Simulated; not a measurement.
# BeK4As2, a composed functional: a self-consistent calculation at fixed positions

Program: an electronic-structure code (development build), plane waves with its own PAW datasets. The cell is disordered. It was generated, and needn't be a real material.

## Input

Lengths are in Å, energies in eV and positions fractional. Keys for the starting density, mixing and convergence are left out.

```yaml
crystal:
  lattice:
    - [6.167303, 0.300947, 1.565715]
    - [-0.123314, 6.939947, 1.493636]
    - [-1.719824, 1.175629, 5.915847]
  atoms:
    - { symbol: Be, position: [0.970467, 0.275622, 0.295079] }
    - { symbol: K, position: [0.152761, 0.096174, 0.787324] }
    - { symbol: K, position: [0.538372, 0.57545, 0.470451] }
    - { symbol: As, position: [0.942698, 0.674005, 0.214622] }
    - { symbol: As, position: [0.603504, 0.094122, 0.569899] }
    - { symbol: K, position: [0.273495, 0.53002, 0.965853] }
    - { symbol: K, position: [0.662226, 0.094095, 0.07436] }
kpoints:
  mp_grid: { grid: [3, 3, 3], shift: [0.0, 0.5, 0.5] }
magnetization:
  spin_polarized: false
scf:
  occupations: { method: fermi_dirac }
  lower_state_search: "off"
hamiltonian:
  pseudopotentials: { kind: paw }
  xc: { exchange: { rpbe: 0.11, rpw86: 0.89 }, correlation: pbe }
basis:
  ecutwfc: 420
```

## Result

- Free energy: -16080.7197 eV per cell, -2297.2457 eV per atom (its zero depends on the PAW datasets)
- Energy extrapolated to zero smearing: -16080.6396 eV per cell
- Valence electrons: 68
- k-points at the start of the run: 14
- Spin: not polarised

Electrons near each atom are the smooth valence density's integral over a sphere (radii in Å: Be 1.31, K 1.40, As 1.40). The spheres may overlap, only waves up to 11 Å⁻¹ are summed, and the values aren't ionic charges.

| Atom | Electrons |
|---|---|
| Be 1 | 1.24 |
| K 2 | 7.85 |
| K 3 | 7.86 |
| As 4 | 13.84 |
| As 5 | 13.81 |
| K 6 | 7.86 |
| K 7 | 7.90 |

Long-wave Fourier components of the smooth valence density, as its integral over the cell times exp(-iG·r), in electrons:

| h k l | d, Å | Re | Im |
|---|---|---|---|
| 0 1 0 | 6.517 | 3.28 | -0.57 |
| 1 0 0 | 6.337 | -4.62 | 8.12 |
| 0 0 1 | 5.774 | -1.55 | -4.84 |
| 0 1 1 | 5.520 | 10.7 | 17.0 |
| 1 1 0 | 4.784 | -6.01 | 21.5 |
| 1 0 -1 | 4.404 | 3.91 | 0.41 |
| 1 -1 0 | 4.335 | -7.87 | -2.21 |
| 1 1 1 | 4.215 | 8.22 | 12.4 |
| 1 0 1 | 4.144 | 24.2 | -19.7 |
| 1 -1 -1 | 4.112 | 9.42 | -0.67 |
| 0 1 -1 | 3.670 | -18.4 | -8.57 |
| 0 2 1 | 3.476 | -2.60 | 13.7 |
| 1 1 -1 | 3.314 | -8.81 | -1.05 |
| 0 2 0 | 3.258 | 9.41 | -34.7 |

This state isn't known to be the ground state.
